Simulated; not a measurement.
# Rb2Al2F8, a composed functional: a self-consistent calculation at fixed positions

Program: an electronic-structure code (development build), plane waves with its own PAW datasets. The cell matches entry 1000455 of the Crystallography Open Database, at 1.006 times its volume per atom.

## Input

Lengths are in Å, energies in eV and positions fractional. Keys for the starting density, mixing and convergence are left out.

```yaml
crystal:
  lattice:
    - [5.13267236, 0.0, 0.0]
    - [0.0, 5.13267236, 0.0]
    - [0.0, 0.0, 6.29372819]
  atoms:
    - { symbol: Rb, position: [0.0, 0.5, 0.5] }
    - { symbol: Rb, position: [0.5, 0.0, 0.5] }
    - { symbol: Al, position: [0.0, 0.0, 0.0] }
    - { symbol: Al, position: [0.5, 0.5, 0.0] }
    - { symbol: F, position: [0.2841, 0.2159, 0.0] }
    - { symbol: F, position: [0.7841, 0.2841, 0.0] }
    - { symbol: F, position: [0.7159, 0.7841, 0.0] }
    - { symbol: F, position: [0.2159, 0.7159, 0.0] }
    - { symbol: F, position: [0.0, 0.0, 0.2776] }
    - { symbol: F, position: [0.5, 0.5, 0.7224] }
    - { symbol: F, position: [0.0, 0.0, 0.7224] }
    - { symbol: F, position: [0.5, 0.5, 0.2776] }
kpoints:
  mp_grid: { grid: [4, 4, 3], shift: [0.0, 0.0, 0.5] }
magnetization:
  spin_polarized: false
scf:
  occupations: { method: fermi_dirac }
  lower_state_search: "off"
hamiltonian:
  pseudopotentials: { kind: paw }
  xc: { exchange: b88, correlation: lda }
basis:
  ecutwfc: 420
```

## Result

- Free energy: -14322.6293 eV per cell, -1193.5524 eV per atom (its zero depends on the PAW datasets)
- Energy extrapolated to zero smearing: -14322.6293 eV per cell
- Valence electrons: 80
- k-points at the start of the run: 12
- Spin: not polarised

Electrons near each atom are the smooth valence density's integral over a sphere (radii in Å: Rb 1.40, Al 1.40, F 0.96). The spheres may overlap, only waves up to 11 Å⁻¹ are summed, and the values aren't ionic charges.

| Atom | Electrons |
|---|---|
| Rb 1 | 7.48 |
| Rb 2 | 7.48 |
| Al 3 | 4.75 |
| Al 4 | 4.75 |
| F 5 | 6.85 |
| F 6 | 6.85 |
| F 7 | 6.85 |
| F 8 | 6.85 |
| F 9 | 6.81 |
| F 10 | 6.81 |
| F 11 | 6.81 |
| F 12 | 6.81 |

Long-wave Fourier components of the smooth valence density, as its integral over the cell times exp(-iG·r), in electrons:

| h k l | d, Å | Re | Im |
|---|---|---|---|
| 0 0 1 | 6.294 | 11.4 | 0.00 |
| 1 1 0 | 3.629 | 14.3 | 0.00 |
| 1 -1 0 | 3.629 | 14.3 | 0.00 |
| 0 0 2 | 3.147 | 11.0 | 0.00 |
| 1 1 1 | 3.144 | 4.83 | 0.00 |
| 1 1 -1 | 3.144 | 4.83 | 0.00 |
| 1 -1 1 | 3.144 | 4.83 | 0.00 |
| 1 -1 -1 | 3.144 | 4.83 | 0.00 |
| 0 2 0 | 2.566 | 8.87 | 0.00 |
| 2 0 0 | 2.566 | 8.87 | 0.00 |
| 1 1 2 | 2.378 | -24.5 | 0.00 |
| 1 1 -2 | 2.378 | -24.5 | 0.00 |
| 1 -1 2 | 2.378 | -24.5 | 0.00 |
| 1 -1 -2 | 2.378 | -24.5 | 0.00 |

This state isn't known to be the ground state.
